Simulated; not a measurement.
# H6Ni2Na2, PBE: a self-consistent calculation at fixed positions

Program: an electronic-structure code (development build), plane waves with its own PAW datasets. The cell is a crystal's, with a point defect. It was generated, and needn't be a real material.

## Input

Lengths are in Å, energies in eV and positions fractional. Keys for the starting density, mixing and convergence are left out.

```yaml
crystal:
  lattice:
    - [3.41842, 0.01932, -3.38131]
    - [-0.006192, 3.40562, -0.025512]
    - [3.443559, -0.031704, 3.406449]
  atoms:
    - { symbol: H, position: [0.988842, 0.00641, 0.996443] }
    - { symbol: Ni, position: [0.487339, 0.985424, 0.507165] }
    - { symbol: Na, position: [0.026779, 0.493447, 0.50902] }
    - { symbol: Na, position: [0.493901, 0.494983, 0.989247] }
    - { symbol: H, position: [0.250665, 0.016113, 0.269479] }
    - { symbol: H, position: [0.75359, 0.999898, 0.753426] }
    - { symbol: H, position: [0.003844, 0.474714, 0.001907] }
    - { symbol: H, position: [0.517431, 0.510793, 0.492078] }
    - { symbol: H, position: [0.277274, 0.989057, 0.75339] }
    - { symbol: Ni, position: [0.73223, 0.987516, 0.262862] }
kpoints:
  mp_grid: { grid: [4, 5, 4], shift: [0.5, 0.0, 0.0] }
magnetization:
  spin_polarized: false
scf:
  occupations: { method: fermi_dirac }
  lower_state_search: "off"
hamiltonian:
  pseudopotentials: { kind: paw }
  xc: pbe
basis:
  ecutwfc: 420
```

## Result

- Free energy: -14739.8726 eV per cell, -1473.9873 eV per atom (its zero depends on the PAW datasets)
- Energy extrapolated to zero smearing: -14739.8012 eV per cell
- Valence electrons: 60
- k-points at the start of the run: 40
- Spin: not polarised

Electrons near each atom are the smooth valence density's integral over a sphere (radii in Å: H 0.66, Ni 1.38, Na 1.40). The spheres may overlap, only waves up to 11 Å⁻¹ are summed, and the values aren't ionic charges.

| Atom | Electrons |
|---|---|
| H 1 | 0.54 |
| Ni 2 | 20.17 |
| Na 3 | 8.55 |
| Na 4 | 8.55 |
| H 5 | 0.64 |
| H 6 | 0.61 |
| H 7 | 0.53 |
| H 8 | 0.67 |
| H 9 | 0.69 |
| Ni 10 | 19.57 |

Long-wave Fourier components of the smooth valence density, as the integral over the cell of the density times exp(-iG·r), in electrons:

| h k l | d, Å | Re | Im |
|---|---|---|---|
| 0 0 1 | 4.843 | -16.5 | -13.4 |
| 1 0 0 | 4.808 | -17.1 | 12.2 |
| 1 0 1 | 3.431 | 16.4 | 1.74 |
| 0 1 0 | 3.405 | 16.2 | 1.84 |
| 1 0 -1 | 3.393 | -11.1 | 0.18 |
| 0 1 -1 | 2.803 | -14.5 | 11.2 |
| 1 1 0 | 2.790 | -14.9 | 11.0 |
| 0 1 1 | 2.768 | -12.6 | -13.8 |
| 1 -1 0 | 2.768 | -12.9 | 14.1 |
| 1 1 -1 | 2.422 | 12.0 | -0.98 |
| 0 0 2 | 2.422 | 11.8 | 1.24 |
| 1 -1 1 | 2.421 | 34.7 | -2.34 |
| 1 1 1 | 2.413 | 34.6 | 2.68 |
| 2 0 0 | 2.404 | 11.6 | -2.11 |

This state isn't known to be the ground state. Spin polarisation was switched off, and a magnetic state may lie much lower.
